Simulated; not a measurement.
# O8As4Rb4, a composed functional: a self-consistent calculation at fixed positions

Program: an electronic-structure code (development build), plane waves with its own PAW datasets. The cell is a slab in vacuum. It was generated, and needn't be a real material.

## Input

Lengths are in Å, energies in eV and positions fractional. Keys for the starting density, mixing and convergence are left out.

```yaml
crystal:
  lattice:
    - [5.32692, 0.0, 0.0]
    - [-0.066061, -7.47577, 0.0]
    - [0.0, 0.0, 14.468642]
  atoms:
    - { symbol: O, position: [0.250536, 0.050305, 0.13475] }
    - { symbol: O, position: [0.758663, 0.95916, 0.362734] }
    - { symbol: O, position: [0.748732, 0.454629, 0.133139] }
    - { symbol: O, position: [0.268433, 0.557162, 0.361519] }
    - { symbol: As, position: [0.248745, 0.862417, 0.076988] }
    - { symbol: As, position: [0.755989, 0.144828, 0.420943] }
    - { symbol: As, position: [0.7662, 0.64633, 0.06798] }
    - { symbol: As, position: [0.261972, 0.377462, 0.420614] }
    - { symbol: Rb, position: [0.260091, 0.403603, 0.176686] }
    - { symbol: Rb, position: [0.741908, 0.604317, 0.315568] }
    - { symbol: Rb, position: [0.763946, 0.100166, 0.176098] }
    - { symbol: Rb, position: [0.261912, 0.909319, 0.315421] }
    - { symbol: O, position: [0.994849, 0.761172, 0.132429] }
    - { symbol: O, position: [0.499821, 0.265145, 0.36234] }
    - { symbol: O, position: [0.008909, 0.26276, 0.362581] }
    - { symbol: O, position: [0.498837, 0.75434, 0.130379] }
kpoints:
  mp_grid: { grid: [4, 3, 1], shift: [0.5, 0.0, 0.0] }
magnetization:
  spin_polarized: false
scf:
  occupations: { method: fermi_dirac }
  lower_state_search: "off"
hamiltonian:
  pseudopotentials: { kind: paw }
  xc: { exchange: r2scan, correlation: pbesol }
basis:
  ecutwfc: 500
```

## Result

- Free energy: -37183.0081 eV per cell, -2323.9380 eV per atom (its zero depends on the PAW datasets)
- Energy extrapolated to zero smearing: -37183.0081 eV per cell
- Valence electrons: 144
- k-points at the start of the run: 6
- Spin: not polarised

Electrons near each atom are the smooth valence density's integral over a sphere (radii in Å: O 0.95, As 1.40, Rb 1.40). The spheres may overlap, only waves up to 11 Å⁻¹ are summed, and the values aren't ionic charges.

| Atom | Electrons |
|---|---|
| O 1 | 5.90 |
| O 2 | 5.89 |
| O 3 | 5.79 |
| O 4 | 5.95 |
| As 5 | 16.04 |
| As 6 | 15.59 |
| As 7 | 15.31 |
| As 8 | 16.05 |
| Rb 9 | 7.52 |
| Rb 10 | 7.52 |
| Rb 11 | 7.53 |
| Rb 12 | 7.52 |
| O 13 | 5.95 |
| O 14 | 5.89 |
| O 15 | 5.87 |
| O 16 | 5.87 |

Long-wave Fourier components of the smooth valence density, as its integral over the cell times exp(-iG·r), in electrons:

| h k l | d, Å | Re | Im |
|---|---|---|---|
| 0 0 1 | 14.469 | 1.89 | -93.8 |
| 0 1 0 | 7.476 | -0.90 | 0.94 |
| 0 0 2 | 7.234 | 6.14 | 0.19 |
| 0 1 1 | 6.642 | 1.81 | 39.9 |
| 0 1 -1 | 6.642 | 2.64 | 39.8 |
| 1 0 0 | 5.327 | -0.21 | -0.26 |
| 0 1 2 | 5.199 | 33.3 | -1.14 |
| 0 1 -2 | 5.199 | -35.6 | 4.98 |
| 1 0 1 | 4.999 | 1.30 | 1.04 |
| 1 0 -1 | 4.999 | 3.03 | -0.08 |
| 0 0 3 | 4.823 | 3.72 | -66.4 |
| 1 -1 0 | 4.356 | 1.65 | 0.20 |
| 1 1 0 | 4.320 | 2.44 | 1.46 |
| 1 0 2 | 4.289 | 0.53 | -0.97 |

This state isn't known to be the ground state.
